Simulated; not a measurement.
# B2, a composed functional: a self-consistent calculation at fixed positions

Program: an electronic-structure code (development build), plane waves with its own PAW datasets. The cell is a crystal's, with a point defect. It was generated, and needn't be a real material.

## Input

Lengths are in Å, energies in eV and positions fractional. Keys for the starting density, mixing and convergence are left out.

```yaml
crystal:
  lattice:
    - [1.632373, 2.821567, 0.00636]
    - [-1.623207, 2.816275, 0.00167]
    - [0.005395, 0.005333, 3.720863]
  atoms:
    - { symbol: B, position: [0.325333, 0.323919, 0.499497] }
    - { symbol: B, position: [0.68757, 0.661804, 0.496443] }
kpoints:
  mp_grid: { grid: [6, 6, 5], shift: [0.5, 0.5, 0.0] }
magnetization:
  spin_polarized: false
scf:
  occupations: { method: fermi_dirac }
  lower_state_search: "off"
hamiltonian:
  pseudopotentials: { kind: paw }
  xc:
    exchange: { pbe: { weight: 1.0, kappa: 0.555, mu: 0.1301 } }
    correlation: { pbe: { weight: 1.0, beta: 0.0714 } }
basis:
  ecutwfc: 420
```

## Result

- Free energy: -300.0705 eV per cell, -150.0353 eV per atom (its zero depends on the PAW datasets)
- Energy extrapolated to zero smearing: -300.0478 eV per cell
- Valence electrons: 6
- k-points at the start of the run: 90
- Spin: not polarised

Electrons near each atom are the smooth valence density's integral over a sphere (radii in Å: B 1.15). The spheres may overlap, only waves up to 11 Å⁻¹ are summed, and the values aren't ionic charges.

| Atom | Electrons |
|---|---|
| B 1 | 2.56 |
| B 2 | 2.56 |

Long-wave Fourier components of the smooth valence density, as its integral over the cell times exp(-iG·r), in electrons:

| h k l | d, Å | Re | Im |
|---|---|---|---|
| 0 0 1 | 3.721 | -3.53 | -0.05 |
| 1 0 0 | 2.823 | -0.84 | 0.03 |
| 1 1 0 | 2.819 | -1.27 | -0.01 |
| 0 1 0 | 2.815 | -1.00 | -0.04 |
| 1 0 1 | 2.253 | 0.54 | -0.01 |
| 1 1 1 | 2.250 | 0.83 | 0.01 |
| 0 1 -1 | 2.246 | 0.64 | 0.02 |
| 1 0 -1 | 2.245 | 0.52 | -0.03 |
| 0 1 1 | 2.244 | 0.65 | 0.04 |
| 1 1 -1 | 2.244 | 0.84 | -0.01 |
| 0 0 2 | 1.860 | 1.06 | 0.03 |
| 2 1 0 | 1.630 | 0.04 | 0.00 |
| 1 -1 0 | 1.628 | -0.07 | 0.01 |
| 1 2 0 | 1.625 | 0.10 | 0.01 |

This state isn't known to be the ground state.
